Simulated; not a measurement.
# FeF6Rb2Ga, a composed functional +U: a self-consistent calculation at fixed positions

Program: an electronic-structure code (development build), plane waves with its own PAW datasets. The cell is a known structure type with other elements put in, then strained and with its atoms displaced. It was generated, and needn't be a real material.

## Input

Lengths are in Å, energies in eV and positions fractional. Keys for the starting density, mixing and convergence are left out.

```yaml
crystal:
  lattice:
    - [0.012067, 4.295593, 4.423819]
    - [4.390492, -0.103369, 4.539255]
    - [4.268449, 4.288986, 0.018674]
  atoms:
    - { symbol: Fe, position: [0.996095, 0.006862, 0.995524] }
    - { symbol: F, position: [0.790872, 0.220575, 0.213618] }
    - { symbol: F, position: [0.234453, 0.744211, 0.226894] }
    - { symbol: F, position: [0.209023, 0.783412, 0.767742] }
    - { symbol: F, position: [0.821956, 0.220664, 0.744908] }
    - { symbol: F, position: [0.268632, 0.184976, 0.762661] }
    - { symbol: F, position: [0.801528, 0.797315, 0.199321] }
    - { symbol: Rb, position: [0.253432, 0.257578, 0.253315] }
    - { symbol: Rb, position: [0.771387, 0.710045, 0.77663] }
    - { symbol: Ga, position: [0.491498, 0.530783, 0.509118] }
kpoints:
  mp_grid: { grid: [4, 4, 4], shift: [0.0, 0.5, 0.5] }
magnetization:
  spin_polarized: false
scf:
  occupations: { method: fermi_dirac }
  lower_state_search: "off"
hamiltonian:
  pseudopotentials: { kind: paw }
  xc: { exchange: { slater: 0.7, pbe: 0.3 }, correlation: pbe }
  hubbard: { projectors: atomic, sites: [{ species: Fe, l: d, u_eff: 4.86 }] }
basis:
  ecutwfc: 420
```

## Result

- Free energy: -19215.0646 eV per cell, -1921.5065 eV per atom (its zero depends on the PAW datasets)
- Energy extrapolated to zero smearing: -19214.9859 eV per cell
- Valence electrons: 89
- k-points at the start of the run: 32
- Spin: not polarised

Electrons near each atom are the smooth valence density's integral over a sphere (radii in Å: Fe 1.40, F 0.96, Rb 1.40, Ga 1.40). The spheres may overlap, only waves up to 11 Å⁻¹ are summed, and the values aren't ionic charges.

| Atom | Electrons |
|---|---|
| Fe 1 | 16.60 |
| F 2 | 6.66 |
| F 3 | 6.62 |
| F 4 | 6.66 |
| F 5 | 6.66 |
| F 6 | 6.62 |
| F 7 | 6.68 |
| Rb 8 | 7.44 |
| Rb 9 | 7.45 |
| Ga 10 | 11.53 |

Eigenvalues of the Hubbard occupation matrices (for one spin):

- Fe 1 3d: 0.32 0.34 0.70 0.99 1.00

Long-wave Fourier components of the smooth valence density, as its integral over the cell times exp(-iG·r), in electrons:

| h k l | d, Å | Re | Im |
|---|---|---|---|
| 0 1 0 | 5.187 | 9.03 | 1.62 |
| 1 1 1 | 5.025 | 11.3 | 2.19 |
| 1 0 0 | 5.011 | 11.6 | -1.24 |
| 0 0 1 | 4.997 | 9.16 | 1.42 |
| 1 1 0 | 4.470 | 25.5 | -1.15 |
| 1 0 1 | 4.342 | 25.1 | 3.18 |
| 0 1 1 | 4.321 | 24.3 | 1.26 |
| 1 2 1 | 3.155 | 19.8 | -2.65 |
| 0 1 -1 | 3.148 | 19.6 | -0.83 |
| 1 -1 0 | 3.102 | 19.0 | 1.38 |
| 2 1 1 | 3.082 | 20.4 | 2.52 |
| 1 0 -1 | 3.061 | 19.4 | 2.36 |
| 1 1 2 | 3.025 | 18.3 | -4.68 |
| 1 2 0 | 2.726 | -3.11 | 3.11 |

This state isn't known to be the ground state.
